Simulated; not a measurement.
# Nb4Rh4, a composed functional: a self-consistent calculation at fixed positions

Program: an electronic-structure code (development build), plane waves with its own PAW datasets. The cell is a slab in vacuum. It was generated, and needn't be a real material.

## Input

Lengths are in Å, energies in eV and positions fractional. Keys for the starting density, mixing and convergence are left out.

```yaml
crystal:
  lattice:
    - [4.9778, 0.0, 0.0]
    - [0.078232, -2.89509, 0.0]
    - [0.0, 0.0, 23.89376497]
  atoms:
    - { symbol: Nb, position: [0.165685, 0.989758, 0.35574134] }
    - { symbol: Nb, position: [0.153089, 0.912402, 0.54869481] }
    - { symbol: Nb, position: [0.814433, 0.956192, 0.45561297] }
    - { symbol: Nb, position: [0.798565, 0.892309, 0.64425866] }
    - { symbol: Rh, position: [0.677784, 0.468725, 0.35997164] }
    - { symbol: Rh, position: [0.644563, 0.410688, 0.54741225] }
    - { symbol: Rh, position: [0.309691, 0.439329, 0.45834115] }
    - { symbol: Rh, position: [0.299226, 0.367937, 0.63901377] }
kpoints:
  mp_grid: { grid: [4, 6, 1], shift: [0.5, 0.5, 0.0] }
magnetization:
  spin_polarized: false
scf:
  occupations: { method: gaussian, width: 0.0822 }
  lower_state_search: "off"
hamiltonian:
  pseudopotentials: { kind: paw }
  xc: { exchange: r2scan, correlation: pbesol }
efield:
  axis: 3
  dipole_correction: true
basis:
  ecutwfc: 500
```

## Result

- Free energy: -43973.4520 eV per cell, -5496.6815 eV per atom (its zero depends on the PAW datasets)
- Energy extrapolated to zero smearing: -43973.4364 eV per cell
- Valence electrons: 120
- k-points at the start of the run: 12
- Spin: not polarised

Electrons near each atom are the smooth valence density's integral over a sphere (radii in Å: Nb 1.40, Rh 1.40). The spheres may overlap, only waves up to 11 Å⁻¹ are summed, and the values aren't ionic charges.

| Atom | Electrons |
|---|---|
| Nb 1 | 11.14 |
| Nb 2 | 11.46 |
| Nb 3 | 11.37 |
| Nb 4 | 11.20 |
| Rh 5 | 16.21 |
| Rh 6 | 16.44 |
| Rh 7 | 16.40 |
| Rh 8 | 16.28 |

Long-wave Fourier components of the smooth valence density, as its integral over the cell times exp(-iG·r), in electrons:

| h k l | d, Å | Re | Im |
|---|---|---|---|
| 0 0 1 | 23.894 | -94.4 | 0.85 |
| 0 0 2 | 11.947 | 36.7 | -1.61 |
| 0 0 3 | 7.965 | 12.8 | 2.03 |
| 0 0 4 | 5.973 | -25.7 | -1.77 |
| 1 0 0 | 4.976 | -6.84 | -0.88 |
| 1 0 1 | 4.872 | 10.4 | 0.36 |
| 1 0 -1 | 4.872 | 1.46 | 1.71 |
| 0 0 5 | 4.779 | 5.94 | 0.71 |
| 1 0 2 | 4.593 | -8.63 | -0.14 |
| 1 0 -2 | 4.593 | 1.39 | -2.49 |
| 1 0 3 | 4.220 | 1.32 | -0.08 |
| 1 0 -3 | 4.220 | 0.73 | 2.83 |
| 0 0 6 | 3.982 | 19.0 | 0.83 |
| 1 0 4 | 3.823 | 7.98 | 0.49 |

This state isn't known to be the ground state.
